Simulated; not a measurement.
# Ag4S6Ge3Cs2F6, a composed functional: a self-consistent calculation at fixed positions

Program: an electronic-structure code (development build), plane waves with its own PAW datasets. The cell is a stack of two films. It was generated, and needn't be a real material.

## Input

Lengths are in Å, energies in eV and positions fractional. Keys for the starting density, mixing and convergence are left out.

```yaml
crystal:
  lattice:
    - [6.681723, 0.08473, 0.039551]
    - [3.162953, -5.726949, 0.155248]
    - [0.072882, -0.286711, 12.309467]
  atoms:
    - { symbol: Ag, position: [0.575931, 0.534693, 0.091658] }
    - { symbol: Ag, position: [0.962752, 0.540528, 0.378181] }
    - { symbol: Ag, position: [0.273609, 0.228847, 0.091739] }
    - { symbol: Ag, position: [0.272729, 0.835709, 0.380006] }
    - { symbol: S, position: [0.956818, 0.844587, 0.467104] }
    - { symbol: S, position: [0.59418, 0.203436, 0.189543] }
    - { symbol: S, position: [0.608359, 0.48237, 0.419007] }
    - { symbol: S, position: [0.930507, 0.587952, 0.132841] }
    - { symbol: S, position: [0.328087, 0.190241, 0.415091] }
    - { symbol: S, position: [0.216519, 0.872603, 0.132864] }
    - { symbol: Ge, position: [0.87149, 0.924826, 0.105014] }
    - { symbol: Ge, position: [0.66458, 0.128488, 0.390869] }
    - { symbol: Ge, position: [0.122432, 0.936709, 0.769621] }
    - { symbol: Cs, position: [0.4493, 0.271524, 0.868437] }
    - { symbol: Cs, position: [0.783612, 0.616079, 0.675275] }
    - { symbol: F, position: [0.388847, 0.806693, 0.845812] }
    - { symbol: F, position: [0.982873, 0.218503, 0.848857] }
    - { symbol: F, position: [0.859482, 0.071767, 0.690591] }
    - { symbol: F, position: [0.253591, 0.672316, 0.694411] }
    - { symbol: F, position: [0.253685, 0.079284, 0.691179] }
    - { symbol: F, position: [0.998957, 0.796707, 0.844249] }
kpoints:
  mp_grid: { grid: [3, 3, 2], shift: [0.0, 0.0, 0.0] }
magnetization:
  spin_polarized: false
scf:
  occupations: { method: cold, width: 0.0192 }
  lower_state_search: "off"
hamiltonian:
  pseudopotentials: { kind: paw }
  xc: { exchange: { slater: 0.27, rpw86: 0.73 }, correlation: pbe }
basis:
  ecutwfc: 420
```

## Result

- Free energy: -64696.9126 eV per cell, -3080.8054 eV per atom (its zero depends on the PAW datasets)
- Energy extrapolated to zero smearing: -64696.9122 eV per cell
- Valence electrons: 214
- k-points at the start of the run: 10
- Spin: not polarised

Electrons near each atom are the smooth valence density's integral over a sphere (radii in Å: Ag 1.40, S 1.32, Ge 1.40, Cs 1.40, F 0.96). The spheres may overlap, only waves up to 11 Å⁻¹ are summed, and the values aren't ionic charges.

| Atom | Electrons |
|---|---|
| Ag 1 | 18.05 |
| Ag 2 | 18.10 |
| Ag 3 | 18.08 |
| Ag 4 | 18.12 |
| S 5 | 5.52 |
| S 6 | 5.49 |
| S 7 | 5.38 |
| S 8 | 5.47 |
| S 9 | 5.42 |
| S 10 | 5.35 |
| Ge 11 | 13.39 |
| Ge 12 | 13.42 |
| Ge 13 | 15.15 |
| Cs 14 | 6.64 |
| Cs 15 | 6.65 |
| F 16 | 6.72 |
| F 17 | 6.68 |
| F 18 | 6.72 |
| F 19 | 6.72 |
| F 20 | 6.72 |
| F 21 | 6.77 |

Long-wave Fourier components of the smooth valence density, as its integral over the cell times exp(-iG·r), in electrons:

| h k l | d, Å | Re | Im |
|---|---|---|---|
| 0 0 1 | 12.299 | 6.51 | -19.6 |
| 0 0 2 | 6.149 | -12.3 | 9.96 |
| 1 0 0 | 5.890 | 14.8 | -18.0 |
| 0 1 0 | 5.762 | 17.6 | 11.2 |
| 1 1 0 | 5.669 | 20.4 | -0.34 |
| 1 0 -1 | 5.337 | -23.5 | -20.4 |
| 0 1 1 | 5.315 | -8.09 | 7.76 |
| 1 0 1 | 5.287 | 3.22 | 11.3 |
| 1 1 1 | 5.218 | 14.5 | 16.7 |
| 0 1 -1 | 5.126 | 5.13 | -31.6 |
| 1 1 -1 | 5.082 | -10.5 | -20.6 |
| 0 1 2 | 4.307 | -26.0 | -3.68 |
| 1 0 -2 | 4.279 | -23.4 | 0.62 |
| 1 1 2 | 4.242 | -14.7 | 11.4 |

This state isn't known to be the ground state.
